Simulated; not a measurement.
# Sb2Co2Sm, PBE: a self-consistent calculation at fixed positions

Program: an electronic-structure code (development build), plane waves with its own PAW datasets. The cell is a known structure type with other elements put in, then strained and with its atoms displaced. It was generated, and needn't be a real material.

## Input

Lengths are in Å, energies in eV and positions fractional. Keys for the starting density, mixing and convergence are left out.

```yaml
crystal:
  lattice:
    - [-0.027677, 4.465279, 0.154065]
    - [4.127048, -0.027677, -0.023843]
    - [2.077126, 2.041487, -4.717273]
  atoms:
    - { symbol: Sb, position: [0.340717, 0.344536, 0.257466] }
    - { symbol: Sb, position: [0.62194, 0.669829, 0.714824] }
    - { symbol: Co, position: [0.735672, 0.245639, 0.518888] }
    - { symbol: Co, position: [0.261654, 0.714411, 0.486798] }
    - { symbol: Sm, position: [0.031376, 0.95648, 0.990807] }
kpoints:
  mp_grid: { grid: [4, 5, 4], shift: [0.5, 0.0, 0.0] }
magnetization:
  spin_polarized: false
scf:
  occupations: { method: fermi_dirac }
  lower_state_search: "off"
hamiltonian:
  pseudopotentials: { kind: paw }
  xc: pbe
basis:
  ecutwfc: 420
```

## Result

- Free energy: -31461.5220 eV per cell, -6292.3044 eV per atom (its zero depends on the PAW datasets)
- Energy extrapolated to zero smearing: -31461.0861 eV per cell
- Valence electrons: 80
- k-points at the start of the run: 40
- Spin: not polarised

Electrons near each atom are the smooth valence density's integral over a sphere (radii in Å: Sb 1.40, Co 1.39, Sm 1.40). The spheres may overlap, only waves up to 11 Å⁻¹ are summed, and the values aren't ionic charges.

| Atom | Electrons |
|---|---|
| Sb 1 | 13.61 |
| Sb 2 | 13.76 |
| Co 3 | 17.23 |
| Co 4 | 17.19 |
| Sm 5 | 13.80 |

Long-wave Fourier components of the smooth valence density, as its integral over the cell times exp(-iG·r), in electrons:

| h k l | d, Å | Re | Im |
|---|---|---|---|
| 0 0 1 | 4.773 | -20.9 | 0.97 |
| 1 0 0 | 4.153 | -5.33 | -3.90 |
| 1 0 1 | 3.932 | -4.17 | -4.51 |
| 0 1 1 | 3.803 | -0.77 | 3.39 |
| 0 1 0 | 3.773 | -3.50 | 3.01 |
| 1 -1 0 | 3.046 | 0.36 | 1.86 |
| 1 1 1 | 3.009 | 0.71 | 1.00 |
| 1 0 -1 | 2.682 | 25.5 | -1.43 |
| 1 -1 -1 | 2.637 | 29.1 | -6.07 |
| 1 1 0 | 2.593 | 25.3 | 3.32 |
| 0 1 2 | 2.533 | 10.8 | 3.53 |
| 0 1 -1 | 2.507 | 20.5 | -0.32 |
| 1 0 2 | 2.506 | 21.6 | 2.89 |
| 1 -1 1 | 2.504 | 25.0 | -6.93 |

This state isn't known to be the ground state.
